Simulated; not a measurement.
# O8W2Co2, LDA: a self-consistent calculation at fixed positions

Program: an electronic-structure code (development build), plane waves with its own PAW datasets. The cell is disordered. It was generated, and needn't be a real material.

## Input

Lengths are in Å, energies in eV and positions fractional. Keys for the starting density, mixing and convergence are left out.

```yaml
crystal:
  lattice:
    - [5.387148, 0.17586, 0.05167]
    - [-0.715289, 4.994841, -0.883178]
    - [-0.304939, 0.584251, 5.250547]
  atoms:
    - { symbol: O, position: [0.245702, 0.295491, 0.378151] }
    - { symbol: O, position: [0.499206, 0.559896, 0.206446] }
    - { symbol: O, position: [0.807107, 0.5637, 0.068789] }
    - { symbol: O, position: [0.707541, 0.870522, 0.313038] }
    - { symbol: W, position: [0.15664, 0.805649, 0.402647] }
    - { symbol: W, position: [0.191769, 0.29644, 0.8961] }
    - { symbol: O, position: [0.498469, 0.54456, 0.55276] }
    - { symbol: O, position: [0.489398, 0.114554, 0.225935] }
    - { symbol: O, position: [0.800628, 0.058812, 0.040688] }
    - { symbol: O, position: [0.987086, 0.780639, 0.860242] }
    - { symbol: Co, position: [0.705444, 0.193569, 0.621859] }
    - { symbol: Co, position: [0.446369, 0.824322, 0.884862] }
kpoints:
  mp_grid: { grid: [4, 4, 4], shift: [0.5, 0.0, 0.0] }
magnetization:
  spin_polarized: false
scf:
  occupations: { method: fermi_dirac }
  lower_state_search: "off"
hamiltonian:
  pseudopotentials: { kind: paw }
  xc: lda
basis:
  ecutwfc: 420
```

## Result

- Free energy: -34789.8321 eV per cell, -2899.1527 eV per atom (its zero depends on the PAW datasets)
- Energy extrapolated to zero smearing: -34789.5748 eV per cell
- Valence electrons: 110
- k-points at the start of the run: 32
- Spin: not polarised

Electrons near each atom are the smooth valence density's integral over a sphere (radii in Å: O 0.95, W 1.40, Co 1.39). The spheres may overlap, only waves up to 11 Å⁻¹ are summed, and the values aren't ionic charges.

| Atom | Electrons |
|---|---|
| O 1 | 5.35 |
| O 2 | 5.37 |
| O 3 | 5.29 |
| O 4 | 5.34 |
| W 5 | 11.62 |
| W 6 | 11.67 |
| O 7 | 5.36 |
| O 8 | 5.35 |
| O 9 | 5.33 |
| O 10 | 5.28 |
| Co 11 | 16.03 |
| Co 12 | 16.30 |

Long-wave Fourier components of the smooth valence density, as its integral over the cell times exp(-iG·r), in electrons:

| h k l | d, Å | Re | Im |
|---|---|---|---|
| 1 0 0 | 5.351 | -17.0 | 0.22 |
| 0 0 1 | 5.277 | 4.94 | 4.14 |
| 0 1 0 | 5.082 | 9.75 | 3.13 |
| 1 -1 0 | 3.911 | -7.86 | 9.66 |
| 1 0 -1 | 3.857 | 2.52 | -2.36 |
| 0 1 -1 | 3.777 | -4.46 | 5.93 |
| 1 0 1 | 3.665 | -1.40 | -3.59 |
| 0 1 1 | 3.554 | 6.16 | 11.7 |
| 1 1 0 | 3.495 | 5.67 | 4.02 |
| 1 -1 1 | 3.156 | -3.77 | -3.97 |
| 1 -1 -1 | 3.128 | 11.6 | 20.7 |
| 1 1 -1 | 3.020 | -23.1 | -19.5 |
| 1 1 1 | 2.818 | -12.8 | -7.51 |
| 2 0 0 | 2.675 | -5.68 | -4.66 |

This state isn't known to be the ground state.
